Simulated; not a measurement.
# Rh3Pa, PBE: a self-consistent calculation at fixed positions

Program: an electronic-structure code (development build), plane waves with its own PAW datasets. The cell matches entry 1523566 of the Crystallography Open Database, at 0.991 times its volume per atom.

## Input

Lengths are in Å, energies in eV and positions fractional. Keys for the starting density, mixing and convergence are left out.

```yaml
crystal:
  lattice:
    - [4.024696, 0.0, 0.0]
    - [0.0, 4.024696, 0.0]
    - [0.0, 0.0, 4.024696]
  atoms:
    - { symbol: Rh, position: [0.0, 0.5, 0.5] }
    - { symbol: Rh, position: [0.5, 0.0, 0.5] }
    - { symbol: Rh, position: [0.5, 0.5, 0.0] }
    - { symbol: Pa, position: [0.0, 0.0, 0.0] }
kpoints:
  mp_grid: { grid: [5, 5, 5], shift: [0.0, 0.0, 0.0] }
magnetization:
  spin_polarized: false
scf:
  occupations: { method: fermi_dirac }
  lower_state_search: "off"
hamiltonian:
  pseudopotentials: { kind: paw }
  xc: pbe
basis:
  ecutwfc: 420
```

## Result

- Free energy: -32860.0412 eV per cell, -8215.0103 eV per atom (its zero depends on the PAW datasets)
- Energy extrapolated to zero smearing: -32859.9794 eV per cell
- Valence electrons: 64
- k-points at the start of the run: 10
- Spin: not polarised

Electrons near each atom are the smooth valence density's integral over a sphere (radii in Å: Rh 1.40, Pa 1.40). The spheres may overlap, only waves up to 11 Å⁻¹ are summed, and the values aren't ionic charges.

| Atom | Electrons |
|---|---|
| Rh 1 | 16.44 |
| Rh 2 | 16.44 |
| Rh 3 | 16.44 |
| Pa 4 | 9.98 |

Long-wave Fourier components of the smooth valence density, as its integral over the cell times exp(-iG·r), in electrons:

| h k l | d, Å | Re | Im |
|---|---|---|---|
| 0 0 1 | 4.025 | -5.85 | 0.00 |
| 0 1 0 | 4.025 | -5.85 | 0.00 |
| 1 0 0 | 4.025 | -5.85 | 0.00 |
| 0 1 1 | 2.846 | -6.00 | 0.00 |
| 0 1 -1 | 2.846 | -6.00 | 0.00 |
| 1 0 1 | 2.846 | -6.00 | 0.00 |
| 1 0 -1 | 2.846 | -6.00 | 0.00 |
| 1 1 0 | 2.846 | -6.00 | 0.00 |
| 1 -1 0 | 2.846 | -6.00 | 0.00 |
| 1 1 1 | 2.324 | 27.2 | 0.00 |
| 1 1 -1 | 2.324 | 27.2 | 0.00 |
| 1 -1 1 | 2.324 | 27.2 | 0.00 |
| 1 -1 -1 | 2.324 | 27.2 | 0.00 |
| 0 0 2 | 2.012 | 21.7 | 0.00 |

This state isn't known to be the ground state.
